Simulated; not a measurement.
# Na6Mo2O6N2, r2SCAN: a self-consistent calculation at fixed positions

Program: an electronic-structure code (development build), plane waves with its own PAW datasets. The cell matches entry 1533541 of the Crystallography Open Database, at 1.002 times its volume per atom.

## Input

Lengths are in Å, energies in eV and positions fractional. Keys for the starting density, mixing and convergence are left out.

```yaml
crystal:
  lattice:
    - [7.251668, 0.0, 0.0]
    - [0.0, 6.254429, 0.0]
    - [0.0, 0.0, 5.642777]
  atoms:
    - { symbol: Na, position: [0.244, 0.3277, 0.984] }
    - { symbol: Na, position: [0.256, 0.6723, 0.484] }
    - { symbol: Na, position: [0.756, 0.3277, 0.984] }
    - { symbol: Na, position: [0.744, 0.6723, 0.484] }
    - { symbol: Mo, position: [0.0, 0.8257, 0.0] }
    - { symbol: Mo, position: [0.5, 0.1743, 0.5] }
    - { symbol: O, position: [0.2056, 0.6902, 0.8975] }
    - { symbol: O, position: [0.2944, 0.3098, 0.3975] }
    - { symbol: O, position: [0.7944, 0.6902, 0.8975] }
    - { symbol: O, position: [0.7056, 0.3098, 0.3975] }
    - { symbol: Na, position: [0.5, 0.8386, 0.981] }
    - { symbol: Na, position: [0.0, 0.1614, 0.481] }
    - { symbol: "N", position: [0.5, 0.173, 0.8194] }
    - { symbol: "N", position: [0.0, 0.827, 0.3194] }
    - { symbol: O, position: [0.0, 0.101, 0.8975] }
    - { symbol: O, position: [0.5, 0.899, 0.3975] }
kpoints:
  mp_grid: { grid: [3, 3, 3], shift: [0.5, 0.0, 0.5] }
magnetization:
  spin_polarized: false
scf:
  occupations: { method: gaussian, width: 0.0518 }
  lower_state_search: "off"
hamiltonian:
  pseudopotentials: { kind: paw }
  xc: r2scan
basis:
  ecutwfc: 500
```

## Result

- Free energy: -23059.6891 eV per cell, -1441.2306 eV per atom (its zero depends on the PAW datasets)
- Energy extrapolated to zero smearing: -23059.6891 eV per cell
- Valence electrons: 128
- k-points at the start of the run: 8
- Spin: not polarised

Electrons near each atom are the smooth valence density's integral over a sphere (radii in Å: Na 1.40, Mo 1.40, O 0.95, N 1.02). The spheres may overlap, only waves up to 11 Å⁻¹ are summed, and the values aren't ionic charges.

| Atom | Electrons |
|---|---|
| Na 1 | 8.41 |
| Na 2 | 8.41 |
| Na 3 | 8.41 |
| Na 4 | 8.41 |
| Mo 5 | 14.07 |
| Mo 6 | 14.07 |
| O 7 | 5.76 |
| O 8 | 5.76 |
| O 9 | 5.76 |
| O 10 | 5.76 |
| Na 11 | 8.38 |
| Na 12 | 8.38 |
| N 13 | 4.94 |
| N 14 | 4.94 |
| O 15 | 5.75 |
| O 16 | 5.75 |

Long-wave Fourier components of the smooth valence density, as its integral over the cell times exp(-iG·r), in electrons:

| h k l | d, Å | Re | Im |
|---|---|---|---|
| 0 1 0 | 6.254 | 9.44 | 0.00 |
| 1 1 0 | 4.736 | 0.00 | 11.7 |
| 1 -1 0 | 4.736 | 0.00 | -11.7 |
| 1 0 1 | 4.453 | 15.9 | 0.29 |
| 1 0 -1 | 4.453 | 15.9 | -0.29 |
| 0 1 1 | 4.190 | 0.08 | 11.2 |
| 0 1 -1 | 4.190 | -0.08 | 11.2 |
| 1 1 1 | 3.628 | 3.35 | -0.74 |
| 1 1 -1 | 3.628 | 3.35 | 0.74 |
| 1 -1 1 | 3.628 | 3.35 | -0.74 |
| 1 -1 -1 | 3.628 | 3.35 | 0.74 |
| 2 0 0 | 3.626 | 4.34 | 0.00 |
| 2 1 0 | 3.137 | 44.1 | 0.00 |
| 2 -1 0 | 3.137 | 44.1 | 0.00 |

This state isn't known to be the ground state.
